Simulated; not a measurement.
# Pr2Se6Yb2, PBE +U: a self-consistent calculation at fixed positions

Program: an electronic-structure code (development build), plane waves with its own PAW datasets. The cell is a slab in vacuum. It was generated, and needn't be a real material.

## Input

Lengths are in Å, energies in eV and positions fractional. Keys for the starting density, mixing and convergence are left out.

```yaml
crystal:
  lattice:
    - [9.861968, 0.0, 0.0]
    - [-0.00293, 3.982038, 0.0]
    - [0.0, 0.0, 14.016576]
  atoms:
    - { symbol: Pr, position: [0.747544, 0.883528, 0.34036], spin: 2.0 }
    - { symbol: Pr, position: [0.276172, 0.362028, 0.343244], spin: 2.0 }
    - { symbol: Se, position: [0.924551, 0.36302, 0.245974], spin: 0.0 }
    - { symbol: Se, position: [0.456528, 0.827806, 0.437481], spin: 0.0 }
    - { symbol: Se, position: [0.042158, 0.943676, 0.445148], spin: 0.0 }
    - { symbol: Se, position: [0.582517, 0.473728, 0.2397], spin: 0.0 }
    - { symbol: Yb, position: [0.005332, 0.861745, 0.102643], spin: 1.0 }
    - { symbol: Yb, position: [0.472893, 0.966581, 0.108991], spin: 1.0 }
    - { symbol: Se, position: [0.744615, 0.906186, 0.009969], spin: 0.0 }
    - { symbol: Se, position: [0.250445, 0.814471, 0.186395], spin: 0.0 }
kpoints:
  mp_grid: { grid: [2, 5, 1], shift: [0.0, 0.5, 0.0] }
magnetization:
  spin_polarized: true
scf:
  occupations: { method: fermi_dirac }
hamiltonian:
  pseudopotentials: { kind: paw }
  xc: pbe
  hubbard:
    projectors: all-electron-ortho-atomic
    sites:
      - { species: Pr, l: f, u_eff: 3.94 }
      - { species: Yb, l: f, u_eff: 7.14 }
basis:
  ecutwfc: 420
```

## Result

- Free energy: -74282.5744 eV per cell, -7428.2574 eV per atom (its zero depends on the PAW datasets)
- Energy extrapolated to zero smearing: -74282.4576 eV per cell
- Valence electrons: 170
- k-points at the start of the run: 6
- Spin: collinear
- Total spin moment of the cell: about 3.5 μB

Electrons near each atom are the smooth valence density's integral over a sphere (radii in Å: Pr 1.40, Se 1.40, Yb 1.40). The spheres may overlap, only waves up to 11 Å⁻¹ are summed, and the values aren't ionic charges. The spin moments are the program's own, from other spheres that don't overlap.

| Atom | Electrons | Spin moment, μB |
|---|---|---|
| Pr 1 | 10.36 | 1.98 |
| Pr 2 | 10.30 | 1.99 |
| Se 3 | 15.02 | -0.07 |
| Se 4 | 14.94 | -0.05 |
| Se 5 | 14.76 | -0.29 |
| Se 6 | 15.09 | -0.03 |
| Yb 7 | 22.12 | -0.01 |
| Yb 8 | 22.18 | 0.00 |
| Se 9 | 14.80 | -0.06 |
| Se 10 | 15.27 | -0.01 |

Long-wave Fourier components of the smooth valence density, as its integral over the cell times exp(-iG·r), in electrons:

| h k l | d, Å | Re | Im |
|---|---|---|---|
| 0 0 1 | 14.017 | 17.2 | -108 |
| 1 0 0 | 9.862 | -2.01 | 2.13 |
| 1 0 1 | 8.066 | -3.67 | 16.9 |
| 1 0 -1 | 8.066 | 4.81 | 11.7 |
| 0 0 2 | 7.008 | -1.78 | -18.4 |
| 1 0 2 | 5.713 | -3.89 | 2.37 |
| 1 0 -2 | 5.713 | 8.72 | 5.27 |
| 2 0 0 | 4.931 | 33.0 | 6.80 |
| 0 0 3 | 4.672 | -14.6 | -34.0 |
| 2 0 1 | 4.652 | 4.78 | -18.3 |
| 2 0 -1 | 4.652 | -5.85 | 20.8 |
| 1 0 3 | 4.222 | -15.5 | 28.9 |
| 1 0 -3 | 4.222 | 15.2 | 28.0 |
| 2 0 2 | 4.033 | 14.9 | -25.5 |

This state isn't known to be the ground state. An open f shell has many self-consistent states, and a run often ends in a higher one.
